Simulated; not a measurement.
# ThAs, a composed functional: a self-consistent calculation at fixed positions

Program: an electronic-structure code (development build), plane waves with its own PAW datasets. The cell is a known structure type with other elements put in, at an estimated volume, with no exact symmetry. It was generated, and needn't be a real material.

## Input

Lengths are in Å, energies in eV and positions fractional. Keys for the starting density, mixing and convergence are left out.

```yaml
crystal:
  lattice:
    - [0.02319343, 3.06987798, 3.10016653]
    - [3.02939343, 0.02707426, 3.09628571]
    - [2.98156008, 3.0181648, 0.07490761]
  atoms:
    - { symbol: Th, position: [0.00703, 0.986752, 0.006906] }
    - { symbol: As, position: [0.499396, 0.502357, 0.506514] }
kpoints:
  mp_grid: { grid: [5, 5, 5], shift: [0.5, 0.5, 0.5] }
magnetization:
  spin_polarized: false
scf:
  occupations: { method: fermi_dirac }
  lower_state_search: "off"
hamiltonian:
  pseudopotentials: { kind: paw }
  xc: { exchange: { rpw86: 0.2, slater: 0.8 }, correlation: lda }
basis:
  ecutwfc: 420
```

## Result

- Free energy: -17791.9648 eV per cell, -8895.9824 eV per atom (its zero depends on the PAW datasets)
- Energy extrapolated to zero smearing: -17791.9428 eV per cell
- Valence electrons: 27
- k-points at the start of the run: 63
- Spin: not polarised

Electrons near each atom are the smooth valence density's integral over a sphere (radii in Å: Th 1.40, As 1.40). The spheres may overlap, only waves up to 11 Å⁻¹ are summed, and the values aren't ionic charges.

| Atom | Electrons |
|---|---|
| Th 1 | 8.51 |
| As 2 | 14.31 |

Long-wave Fourier components of the smooth valence density, as its integral over the cell times exp(-iG·r), in electrons:

| h k l | d, Å | Re | Im |
|---|---|---|---|
| 1 1 1 | 3.544 | -6.09 | 0.56 |
| 1 0 0 | 3.508 | -6.13 | -0.27 |
| 0 1 0 | 3.503 | -6.14 | 0.59 |
| 0 0 1 | 3.430 | -6.16 | 0.24 |
| 1 1 0 | 3.059 | 14.2 | 0.04 |
| 1 0 1 | 3.030 | 14.0 | -0.72 |
| 0 1 1 | 2.993 | 13.8 | -0.41 |
| 2 1 1 | 2.181 | 9.34 | -0.45 |
| 1 2 1 | 2.165 | 9.22 | -0.40 |
| 1 -1 0 | 2.139 | 9.06 | -0.04 |
| 0 1 -1 | 2.125 | 8.99 | 0.37 |
| 1 1 2 | 2.120 | 8.92 | -0.77 |
| 1 0 -1 | 2.115 | 8.92 | 0.34 |
| 2 2 1 | 1.864 | -5.84 | 0.44 |

This state isn't known to be the ground state.
